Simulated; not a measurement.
# BiYbAu, PBE: a self-consistent calculation at fixed positions

Program: an electronic-structure code (development build), plane waves with its own PAW datasets. The cell is a crystal's, with a point defect. It was generated, and needn't be a real material.

## Input

Lengths are in Å, energies in eV and positions fractional. Keys for the starting density, mixing and convergence are left out.

```yaml
crystal:
  lattice:
    - [-0.027082, 3.319186, 3.365374]
    - [3.262743, -0.094836, 3.433128]
    - [3.269953, 3.394151, -0.102047]
  atoms:
    - { symbol: Bi, position: [0.258019, 0.245579, 0.242713] }
    - { symbol: Yb, position: [0.49077, 0.501328, 0.507648] }
    - { symbol: Au, position: [0.989692, 0.001152, 0.023065] }
kpoints:
  mp_grid: { grid: [5, 5, 5], shift: [0.5, 0.0, 0.0] }
magnetization:
  spin_polarized: false
scf:
  occupations: { method: fermi_dirac }
  lower_state_search: "off"
hamiltonian:
  pseudopotentials: { kind: paw }
  xc: pbe
basis:
  ecutwfc: 420
```

## Result

- Free energy: -39341.8585 eV per cell, -13113.9528 eV per atom (its zero depends on the PAW datasets)
- Energy extrapolated to zero smearing: -39341.8344 eV per cell
- Valence electrons: 58
- k-points at the start of the run: 63
- Spin: not polarised

Electrons near each atom are the smooth valence density's integral over a sphere (radii in Å: Bi 1.40, Yb 1.40, Au 1.40). The spheres may overlap, only waves up to 11 Å⁻¹ are summed, and the values aren't ionic charges.

| Atom | Electrons |
|---|---|
| Bi 1 | 13.15 |
| Yb 2 | 22.16 |
| Au 3 | 17.85 |

Long-wave Fourier components of the smooth valence density, as the integral over the cell of the density times exp(-iG·r), in electrons:

| h k l | d, Å | Re | Im |
|---|---|---|---|
| 0 0 1 | 3.965 | -4.24 | -11.3 |
| 0 1 0 | 3.954 | -4.30 | -10.1 |
| 1 0 0 | 3.856 | -5.09 | -10.1 |
| 1 1 1 | 3.814 | -4.86 | 8.60 |
| 1 1 0 | 3.447 | 21.7 | 1.84 |
| 1 0 1 | 3.401 | 21.5 | -0.82 |
| 0 1 1 | 3.280 | 21.1 | -3.51 |
| 0 1 -1 | 2.483 | 30.2 | 1.79 |
| 1 0 -1 | 2.389 | 28.8 | 2.86 |
| 1 -1 0 | 2.368 | 28.8 | 1.15 |
| 1 2 1 | 2.364 | 28.7 | -0.68 |
| 2 1 1 | 2.363 | 28.8 | 0.46 |
| 1 1 2 | 2.353 | 28.3 | -2.35 |
| 1 1 -1 | 2.100 | -5.41 | -4.37 |

This state isn't known to be the ground state.
